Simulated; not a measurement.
# Cl6YbTe4, PBE: a self-consistent calculation at fixed positions

Program: an electronic-structure code (development build), plane waves with its own PAW datasets. The cell is a known structure type with other elements put in, then strained and with its atoms displaced. It was generated, and needn't be a real material.

## Input

Lengths are in Å, energies in eV and positions fractional. Keys for the starting density, mixing and convergence are left out.

```yaml
crystal:
  lattice:
    - [6.753729, -0.061916, 0.005727]
    - [0.562188, 6.993985, 0.199859]
    - [1.926474, 2.267245, 7.130298]
  atoms:
    - { symbol: Cl, position: [0.132837, 0.638838, 0.105947] }
    - { symbol: Cl, position: [0.88216, 0.355662, 0.897442] }
    - { symbol: Yb, position: [0.985217, 0.011039, 0.998002] }
    - { symbol: Cl, position: [0.245163, 0.010313, 0.682589] }
    - { symbol: Cl, position: [0.771166, 0.996462, 0.304785] }
    - { symbol: Cl, position: [0.246568, 0.129624, 0.078047] }
    - { symbol: Cl, position: [0.732504, 0.849725, 0.920154] }
    - { symbol: Te, position: [0.497506, 0.419958, 0.269647] }
    - { symbol: Te, position: [0.495063, 0.592922, 0.708813] }
    - { symbol: Te, position: [0.282514, 0.681104, 0.435016] }
    - { symbol: Te, position: [0.730232, 0.315907, 0.529563] }
kpoints:
  mp_grid: { grid: [3, 3, 3], shift: [0.0, 0.5, 0.0] }
magnetization:
  spin_polarized: false
scf:
  occupations: { method: fermi_dirac }
  lower_state_search: "off"
hamiltonian:
  pseudopotentials: { kind: paw }
  xc: pbe
basis:
  ecutwfc: 420
```

## Result

- Free energy: -48199.2500 eV per cell, -4381.7500 eV per atom (its zero depends on the PAW datasets)
- Energy extrapolated to zero smearing: -48199.0311 eV per cell
- Valence electrons: 130
- k-points at the start of the run: 14
- Spin: not polarised

Electrons near each atom are the smooth valence density's integral over a sphere (radii in Å: Cl 1.28, Yb 1.40, Te 1.40). The spheres may overlap, only waves up to 11 Å⁻¹ are summed, and the values aren't ionic charges.

| Atom | Electrons |
|---|---|
| Cl 1 | 6.18 |
| Cl 2 | 6.25 |
| Yb 3 | 22.38 |
| Cl 4 | 6.17 |
| Cl 5 | 6.23 |
| Cl 6 | 6.27 |
| Cl 7 | 6.22 |
| Te 8 | 13.91 |
| Te 9 | 13.87 |
| Te 10 | 13.94 |
| Te 11 | 13.89 |

Long-wave Fourier components of the smooth valence density, as its integral over the cell times exp(-iG·r), in electrons:

| h k l | d, Å | Re | Im |
|---|---|---|---|
| 0 0 1 | 7.061 | 5.89 | -3.29 |
| 0 1 0 | 6.604 | -1.24 | -0.54 |
| 1 0 0 | 6.543 | -1.68 | 1.03 |
| 0 1 1 | 5.899 | 27.6 | 0.78 |
| 1 0 1 | 5.496 | 28.3 | 1.77 |
| 1 1 1 | 4.854 | 13.9 | -2.67 |
| 1 -1 0 | 4.681 | 18.8 | 6.20 |
| 1 1 0 | 4.616 | 57.5 | -1.82 |
| 1 0 -1 | 4.315 | 38.9 | 0.57 |
| 0 1 -1 | 4.180 | 33.1 | -3.05 |
| 1 -1 -1 | 4.024 | 33.8 | 1.49 |
| 1 -1 1 | 3.789 | 27.6 | 3.26 |
| 0 1 2 | 3.660 | 17.3 | -3.66 |
| 1 1 2 | 3.579 | 5.01 | -0.62 |

This state isn't known to be the ground state.
